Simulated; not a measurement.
# As12Ge4, PBEsol: a self-consistent calculation at fixed positions

Program: an electronic-structure code (development build), plane waves with its own PAW datasets. The cell is a slab in vacuum. It was generated, and needn't be a real material.

## Input

Lengths are in Å, energies in eV and positions fractional. Keys for the starting density, mixing and convergence are left out.

```yaml
crystal:
  lattice:
    - [5.561859, 0.0, 0.0]
    - [-0.570452, 5.54272, 0.0]
    - [0.0, 0.0, 23.68102309]
  atoms:
    - { symbol: As, position: [0.178967, 0.824885, 0.32695177] }
    - { symbol: As, position: [0.059379, 0.939442, 0.55624279] }
    - { symbol: As, position: [0.114339, 0.335712, 0.45013393] }
    - { symbol: As, position: [0.018672, 0.446818, 0.68519586] }
    - { symbol: As, position: [0.677026, 0.884667, 0.45160119] }
    - { symbol: As, position: [0.563751, 0.982203, 0.68828521] }
    - { symbol: As, position: [0.707102, 0.282997, 0.44076509] }
    - { symbol: As, position: [0.608535, 0.378334, 0.6683611] }
    - { symbol: As, position: [0.232434, 0.222628, 0.31171479] }
    - { symbol: As, position: [0.132869, 0.3188, 0.54863555] }
    - { symbol: As, position: [0.78364, 0.753311, 0.31374105] }
    - { symbol: As, position: [0.668614, 0.866787, 0.54611781] }
    - { symbol: Ge, position: [0.709832, 0.282123, 0.32509475] }
    - { symbol: Ge, position: [0.619234, 0.390808, 0.55888926] }
    - { symbol: Ge, position: [0.190935, 0.804397, 0.43884145] }
    - { symbol: Ge, position: [0.077092, 0.920158, 0.67227229] }
kpoints:
  mp_grid: { grid: [3, 3, 1], shift: [0.0, 0.5, 0.0] }
magnetization:
  spin_polarized: false
scf:
  occupations: { method: fermi_dirac }
hamiltonian:
  pseudopotentials: { kind: paw }
  xc: pbesol
basis:
  ecutwfc: 420
```

## Result

- Free energy: -74763.8383 eV per cell, -4672.7399 eV per atom (its zero depends on the PAW datasets)
- Energy extrapolated to zero smearing: -74763.6938 eV per cell
- Valence electrons: 236
- k-points at the start of the run: 5
- Spin: not polarised

Electrons near each atom are the smooth valence density's integral over a sphere (radii in Å: As 1.40, Ge 1.40). The spheres may overlap, only waves up to 11 Å⁻¹ are summed, and the values aren't ionic charges.

| Atom | Electrons |
|---|---|
| As 1 | 14.32 |
| As 2 | 14.54 |
| As 3 | 14.24 |
| As 4 | 13.93 |
| As 5 | 14.35 |
| As 6 | 13.96 |
| As 7 | 14.30 |
| As 8 | 14.25 |
| As 9 | 14.00 |
| As 10 | 14.38 |
| As 11 | 14.03 |
| As 12 | 14.38 |
| Ge 13 | 12.63 |
| Ge 14 | 12.71 |
| Ge 15 | 12.69 |
| Ge 16 | 12.60 |

Long-wave Fourier components of the smooth valence density, as its integral over the cell times exp(-iG·r), in electrons:

| h k l | d, Å | Re | Im |
|---|---|---|---|
| 0 0 1 | 23.681 | -160 | -1.11 |
| 0 0 2 | 11.841 | 17.0 | 0.36 |
| 0 0 3 | 7.894 | 47.2 | 0.97 |
| 0 0 4 | 5.920 | 3.18 | -0.38 |
| 0 1 0 | 5.543 | 18.3 | -15.0 |
| 1 0 0 | 5.533 | 19.0 | 15.5 |
| 0 1 1 | 5.397 | -7.15 | 7.61 |
| 0 1 -1 | 5.397 | -18.6 | 14.1 |
| 1 0 1 | 5.388 | -19.5 | -16.2 |
| 1 0 -1 | 5.388 | -7.34 | -7.18 |
| 0 1 2 | 5.020 | -3.37 | 0.34 |
| 0 1 -2 | 5.020 | 9.25 | -5.98 |
| 1 0 2 | 5.012 | 8.36 | 7.69 |
| 1 0 -2 | 5.012 | -2.80 | 0.65 |

This state isn't known to be the ground state.
